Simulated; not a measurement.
# Fe2Mn4O8, PBE +U: a self-consistent calculation at fixed positions

Program: an electronic-structure code (development build), plane waves with its own PAW datasets. The cell is a known structure type with other elements put in, at an estimated volume. It was generated, and needn't be a real material.

## Input

Lengths are in Å, energies in eV and positions fractional. Keys for the starting density, mixing and convergence are left out.

```yaml
crystal:
  lattice:
    - [2.89868926, 0.0, 0.0]
    - [1.44934463, -4.78386623, 0.0]
    - [0.0, 0.0, -9.8013808]
  atoms:
    - { symbol: Fe, position: [0.1128, 0.7744, 0.75], spin: 4.0 }
    - { symbol: Fe, position: [0.8872, 0.2256, 0.25], spin: 4.0 }
    - { symbol: Mn, position: [0.3686, 0.2628, 0.9286], spin: -4.5 }
    - { symbol: Mn, position: [0.6314, 0.7372, 0.4286], spin: -4.5 }
    - { symbol: Mn, position: [0.6314, 0.7372, 0.0714], spin: -4.5 }
    - { symbol: Mn, position: [0.3686, 0.2628, 0.5714], spin: -4.5 }
    - { symbol: O, position: [0.0, 0.0, 0.0] }
    - { symbol: O, position: [0.0, 0.0, 0.5] }
    - { symbol: O, position: [0.4656, 0.0688, 0.75] }
    - { symbol: O, position: [0.5344, 0.9312, 0.25] }
    - { symbol: O, position: [0.264, 0.472, 0.3891] }
    - { symbol: O, position: [0.736, 0.528, 0.8891] }
    - { symbol: O, position: [0.736, 0.528, 0.6109] }
    - { symbol: O, position: [0.264, 0.472, 0.1109] }
kpoints:
  mp_grid: { grid: [6, 4, 2], shift: [0.0, 0.5, 0.5] }
magnetization:
  spin_polarized: true
scf:
  occupations: { method: fermi_dirac }
hamiltonian:
  pseudopotentials: { kind: paw }
  xc: pbe
  hubbard:
    projectors: all-electron-ortho-atomic
    sites:
      - { species: Fe, l: d, u_eff: 2.23 }
      - { species: Mn, l: d, u_eff: 5.94 }
basis:
  ecutwfc: 420
```

## Result

- Free energy: -29083.4426 eV per cell, -2077.3888 eV per atom (its zero depends on the PAW datasets)
- Energy extrapolated to zero smearing: -29083.3669 eV per cell
- Valence electrons: 140
- k-points at the start of the run: 12
- Spin: collinear
- Total spin moment of the cell: about -8.0 μB

Electrons near each atom are the smooth valence density's integral over a sphere (radii in Å: Fe 1.40, Mn 1.40, O 0.95). The spheres may overlap, only waves up to 11 Å⁻¹ are summed, and the values aren't ionic charges. The spin moments are the program's own, from other spheres that don't overlap.

| Atom | Electrons | Spin moment, μB |
|---|---|---|
| Fe 1 | 15.24 | 3.60 |
| Fe 2 | 15.24 | 3.60 |
| Mn 3 | 15.04 | -3.73 |
| Mn 4 | 15.04 | -3.73 |
| Mn 5 | 15.04 | -3.73 |
| Mn 6 | 15.04 | -3.73 |
| O 7 | 5.74 | 0.15 |
| O 8 | 5.74 | 0.15 |
| O 9 | 5.76 | 0.25 |
| O 10 | 5.76 | 0.25 |
| O 11 | 5.75 | 0.18 |
| O 12 | 5.75 | 0.18 |
| O 13 | 5.75 | 0.18 |
| O 14 | 5.75 | 0.18 |

Long-wave Fourier components of the smooth valence density, as the integral over the cell of the density times exp(-iG·r), in electrons:

| h k l | d, Å | Re | Im |
|---|---|---|---|
| 0 0 2 | 4.901 | 8.11 | 0.00 |
| 0 1 0 | 4.784 | -0.56 | 0.00 |
| 0 1 1 | 4.299 | -2.88 | 0.00 |
| 0 1 -1 | 4.299 | 2.88 | 0.00 |
| 0 1 2 | 3.423 | -8.38 | 0.00 |
| 0 1 -2 | 3.423 | -8.38 | 0.00 |
| 1 0 0 | 2.774 | -11.5 | 0.00 |
| 1 1 0 | 2.774 | -11.6 | 0.00 |
| 0 1 3 | 2.698 | 52.2 | 0.00 |
| 0 1 -3 | 2.698 | -52.2 | 0.00 |
| 1 0 1 | 2.669 | 17.0 | 0.00 |
| 1 0 -1 | 2.669 | -17.0 | 0.00 |
| 1 1 1 | 2.669 | -17.0 | 0.00 |
| 1 1 -1 | 2.669 | 17.0 | 0.00 |

This state isn't known to be the ground state.
